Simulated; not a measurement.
# Ho3Ge6Rh6, BLYP: a self-consistent calculation at fixed positions

Program: an electronic-structure code (development build), plane waves with its own PAW datasets. The cell is a slab in vacuum. It was generated, and needn't be a real material.

## Input

Lengths are in Å, energies in eV and positions fractional. Keys for the starting density, mixing and convergence are left out.

```yaml
crystal:
  lattice:
    - [4.198994, 0.0, 0.0]
    - [2.101492, -5.402754, 0.0]
    - [0.0, 0.0, 24.536979]
  atoms:
    - { symbol: Ho, position: [0.854544, 0.26308, 0.128689] }
    - { symbol: Ho, position: [0.70538, 0.541272, 0.297667] }
    - { symbol: Ho, position: [0.554741, 0.904784, 0.450834] }
    - { symbol: Ge, position: [0.329074, 0.301021, 0.048019] }
    - { symbol: Ge, position: [0.186438, 0.579143, 0.192084] }
    - { symbol: Ge, position: [0.035314, 0.936022, 0.347776] }
    - { symbol: Ge, position: [0.575105, 0.898622, 0.084768] }
    - { symbol: Ge, position: [0.400217, 0.220567, 0.238208] }
    - { symbol: Ge, position: [0.267089, 0.485037, 0.386747] }
    - { symbol: Rh, position: [0.72813, 0.480747, 0.017274] }
    - { symbol: Rh, position: [0.622647, 0.821543, 0.179336] }
    - { symbol: Rh, position: [0.402357, 0.14172, 0.333596] }
    - { symbol: Rh, position: [0.154776, 0.681706, 0.101647] }
    - { symbol: Rh, position: [0.954199, 0.039715, 0.266267] }
    - { symbol: Rh, position: [0.899148, 0.244311, 0.41293] }
kpoints:
  mp_grid: { grid: [5, 4, 1], shift: [0.5, 0.0, 0.0] }
magnetization:
  spin_polarized: false
scf:
  occupations: { method: fermi_dirac }
  lower_state_search: "off"
hamiltonian:
  pseudopotentials: { kind: paw }
  xc: blyp
basis:
  ecutwfc: 420
```

## Result

- Free energy: -98355.7810 eV per cell, -6557.0521 eV per atom (its zero depends on the PAW datasets)
- Energy extrapolated to zero smearing: -98354.6683 eV per cell
- Valence electrons: 249
- k-points at the start of the run: 11
- Spin: not polarised

Electrons near each atom are the smooth valence density's integral over a sphere (radii in Å: Ho 1.40, Ge 1.40, Rh 1.40). The spheres may overlap, only waves up to 11 Å⁻¹ are summed, and the values aren't ionic charges.

| Atom | Electrons |
|---|---|
| Ho 1 | 19.01 |
| Ho 2 | 19.02 |
| Ho 3 | 18.90 |
| Ge 4 | 13.32 |
| Ge 5 | 13.56 |
| Ge 6 | 14.07 |
| Ge 7 | 13.39 |
| Ge 8 | 13.63 |
| Ge 9 | 13.31 |
| Rh 10 | 16.13 |
| Rh 11 | 16.44 |
| Rh 12 | 16.78 |
| Rh 13 | 16.57 |
| Rh 14 | 16.79 |
| Rh 15 | 16.40 |

Long-wave Fourier components of the smooth valence density, as its integral over the cell times exp(-iG·r), in electrons:

| h k l | d, Å | Re | Im |
|---|---|---|---|
| 0 0 1 | 24.537 | 14.1 | -167 |
| 0 0 2 | 12.268 | -15.9 | -1.20 |
| 0 0 3 | 8.179 | 17.9 | -52.7 |
| 0 0 4 | 6.134 | -20.7 | -15.1 |
| 0 1 0 | 5.403 | 2.15 | -15.2 |
| 0 1 1 | 5.276 | -38.8 | -2.51 |
| 0 1 -1 | 5.276 | -18.9 | 11.5 |
| 0 1 2 | 4.944 | 8.25 | 15.3 |
| 0 1 -2 | 4.944 | -27.7 | -13.2 |
| 0 0 5 | 4.907 | -3.89 | -17.7 |
| 0 1 3 | 4.508 | -14.9 | -24.8 |
| 0 1 -3 | 4.508 | -12.5 | -26.5 |
| 0 0 6 | 4.090 | -10.2 | 6.98 |
| 0 1 4 | 4.054 | -15.3 | 2.74 |

This state isn't known to be the ground state.
